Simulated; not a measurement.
# F11Hf2VNaRh, BLYP: a self-consistent calculation at fixed positions

Program: an electronic-structure code (development build), plane waves with its own PAW datasets. The cell is a crystal's, with a point defect. It was generated, and needn't be a real material.

## Input

Lengths are in Å, energies in eV and positions fractional. Keys for the starting density, mixing and convergence are left out.

```yaml
crystal:
  lattice:
    - [4.691192, 3.60494, 0.010519]
    - [4.680679, -3.590778, -0.057333]
    - [3.538843, -0.064447, -7.164833]
  atoms:
    - { symbol: F, position: [0.279978, 0.255717, 0.894177] }
    - { symbol: F, position: [0.724939, 0.721259, 0.110714] }
    - { symbol: Hf, position: [0.498232, 0.495672, 0.771976] }
    - { symbol: Hf, position: [0.510137, 0.500251, 0.220944] }
    - { symbol: V, position: [0.991576, 0.994596, 0.492186] }
    - { symbol: F, position: [0.494967, 0.504014, 0.496242] }
    - { symbol: F, position: [0.238856, 0.794039, 0.693567] }
    - { symbol: F, position: [0.185336, 0.777317, 0.314304] }
    - { symbol: F, position: [0.786121, 0.213332, 0.302174] }
    - { symbol: F, position: [0.797683, 0.213953, 0.702218] }
    - { symbol: F, position: [0.334311, 0.680805, 0.004145] }
    - { symbol: F, position: [0.670564, 0.337419, 0.003086] }
    - { symbol: Na, position: [0.994228, 0.00713, 0.013547] }
    - { symbol: F, position: [0.266025, 0.263459, 0.3414] }
    - { symbol: F, position: [0.754291, 0.763285, 0.642002] }
    - { symbol: Rh, position: [0.461689, 0.126551, 0.621825] }
kpoints:
  mp_grid: { grid: [4, 4, 3], shift: [0.0, 0.0, 0.0] }
magnetization:
  spin_polarized: false
scf:
  occupations: { method: cold, width: 0.2071 }
  lower_state_search: "off"
hamiltonian:
  pseudopotentials: { kind: paw }
  xc: blyp
basis:
  ecutwfc: 420
```

## Result

- Free energy: -51248.4386 eV per cell, -3203.0274 eV per atom (its zero depends on the PAW datasets)
- Energy extrapolated to zero smearing: -51248.4371 eV per cell
- Valence electrons: 168
- k-points at the start of the run: 26
- Spin: not polarised

Electrons near each atom are the smooth valence density's integral over a sphere (radii in Å: F 0.96, Hf 1.40, V 1.40, Na 1.40, Rh 1.40). The spheres may overlap, only waves up to 11 Å⁻¹ are summed, and the values aren't ionic charges.

| Atom | Electrons |
|---|---|
| F 1 | 6.77 |
| F 2 | 6.82 |
| Hf 3 | 24.09 |
| Hf 4 | 24.41 |
| V 5 | 11.93 |
| F 6 | 6.77 |
| F 7 | 6.72 |
| F 8 | 6.70 |
| F 9 | 6.74 |
| F 10 | 6.70 |
| F 11 | 6.74 |
| F 12 | 6.75 |
| Na 13 | 8.25 |
| F 14 | 6.74 |
| F 15 | 6.74 |
| Rh 16 | 16.13 |

Long-wave Fourier components of the smooth valence density, as its integral over the cell times exp(-iG·r), in electrons:

| h k l | d, Å | Re | Im |
|---|---|---|---|
| 0 0 1 | 7.146 | -7.00 | 8.80 |
| 1 0 0 | 5.490 | -49.1 | -1.45 |
| 0 1 0 | 5.429 | -23.5 | -10.7 |
| 0 1 1 | 5.142 | -14.3 | 13.4 |
| 1 0 1 | 5.092 | -1.28 | -8.90 |
| 1 1 1 | 4.630 | 2.27 | -18.0 |
| 1 1 0 | 4.191 | 65.5 | 7.40 |
| 1 0 -1 | 3.865 | -4.88 | 12.9 |
| 0 1 -1 | 3.802 | -22.3 | -2.55 |
| 1 1 2 | 3.639 | -19.5 | 9.66 |
| 1 -1 0 | 3.597 | 50.2 | -11.7 |
| 0 0 2 | 3.573 | -21.1 | -14.2 |
| 0 1 2 | 3.516 | 50.2 | -5.13 |
| 1 0 2 | 3.468 | 54.4 | 12.7 |

This state isn't known to be the ground state.
